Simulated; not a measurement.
# Pb7Se7, PBE: a self-consistent calculation at fixed positions

Program: an electronic-structure code (development build), plane waves with its own PAW datasets. The cell is a slab in vacuum. It was generated, and needn't be a real material.

## Input

Lengths are in Å, energies in eV and positions fractional. Keys for the starting density, mixing and convergence are left out.

```yaml
crystal:
  lattice:
    - [4.332894, 0.0, 0.0]
    - [2.20299, -3.756694, 0.0]
    - [0.0, 0.0, 40.88141974]
  atoms:
    - { symbol: Pb, position: [0.237965, 0.273354, 0.25383631] }
    - { symbol: Pb, position: [0.515501, 0.629384, 0.34334307] }
    - { symbol: Pb, position: [0.909107, 0.88406, 0.42807413] }
    - { symbol: Pb, position: [0.154219, 0.333323, 0.5081235] }
    - { symbol: Pb, position: [0.497686, 0.776295, 0.6046223] }
    - { symbol: Pb, position: [0.835519, 0.998907, 0.6871675] }
    - { symbol: Pb, position: [0.221894, 0.258161, 0.78417444] }
    - { symbol: Se, position: [0.625378, 0.50322, 0.21582556] }
    - { symbol: Se, position: [0.930382, 0.967769, 0.29309117] }
    - { symbol: Se, position: [0.216781, 0.319388, 0.38896071] }
    - { symbol: Se, position: [0.482246, 0.579748, 0.46945556] }
    - { symbol: Se, position: [0.866138, 0.931929, 0.55514362] }
    - { symbol: Se, position: [0.313977, 0.194216, 0.64601389] }
    - { symbol: Se, position: [0.579166, 0.60477, 0.7346585] }
kpoints:
  mp_grid: { grid: [5, 5, 1], shift: [0.5, 0.0, 0.0] }
magnetization:
  spin_polarized: false
scf:
  occupations: { method: fermi_dirac }
hamiltonian:
  pseudopotentials: { kind: paw }
  xc: pbe
basis:
  ecutwfc: 420
efield:
  axis: 3
  dipole_correction: true
```

## Result

- Free energy: -121631.0325 eV per cell, -8687.9309 eV per atom (its zero depends on the PAW datasets)
- Energy extrapolated to zero smearing: -121630.9329 eV per cell
- Valence electrons: 210
- k-points at the start of the run: 13
- Spin: not polarised

Electrons near each atom are the smooth valence density's integral over a sphere (radii in Å: Pb 1.40, Se 1.40). The spheres may overlap, only waves up to 11 Å⁻¹ are summed, and the values aren't ionic charges.

| Atom | Electrons |
|---|---|
| Pb 1 | 11.92 |
| Pb 2 | 11.84 |
| Pb 3 | 11.98 |
| Pb 4 | 11.92 |
| Pb 5 | 12.11 |
| Pb 6 | 11.94 |
| Pb 7 | 11.80 |
| Se 8 | 14.83 |
| Se 9 | 14.94 |
| Se 10 | 15.03 |
| Se 11 | 15.09 |
| Se 12 | 14.92 |
| Se 13 | 15.31 |
| Se 14 | 14.85 |

Long-wave Fourier components of the smooth valence density, as its integral over the cell times exp(-iG·r), in electrons:

| h k l | d, Å | Re | Im |
|---|---|---|---|
| 0 0 1 | 40.881 | -103 | -6.21 |
| 0 0 2 | 20.441 | -33.6 | -0.01 |
| 0 0 3 | 13.627 | 15.3 | 1.96 |
| 0 0 4 | 10.220 | 28.4 | 8.66 |
| 0 0 5 | 8.176 | 5.04 | -11.7 |
| 0 0 6 | 6.814 | -17.1 | 1.19 |
| 0 0 7 | 5.840 | -13.4 | 4.26 |
| 0 0 8 | 5.110 | 8.96 | -2.51 |
| 0 0 9 | 4.542 | 8.53 | 3.47 |
| 0 0 10 | 4.088 | 1.67 | 1.86 |
| 1 1 0 | 3.769 | -1.52 | -3.11 |
| 0 1 0 | 3.757 | -5.84 | -5.64 |
| 1 1 1 | 3.753 | 5.98 | -29.5 |
| 1 1 -1 | 3.753 | -1.86 | 7.21 |

This state isn't known to be the ground state.
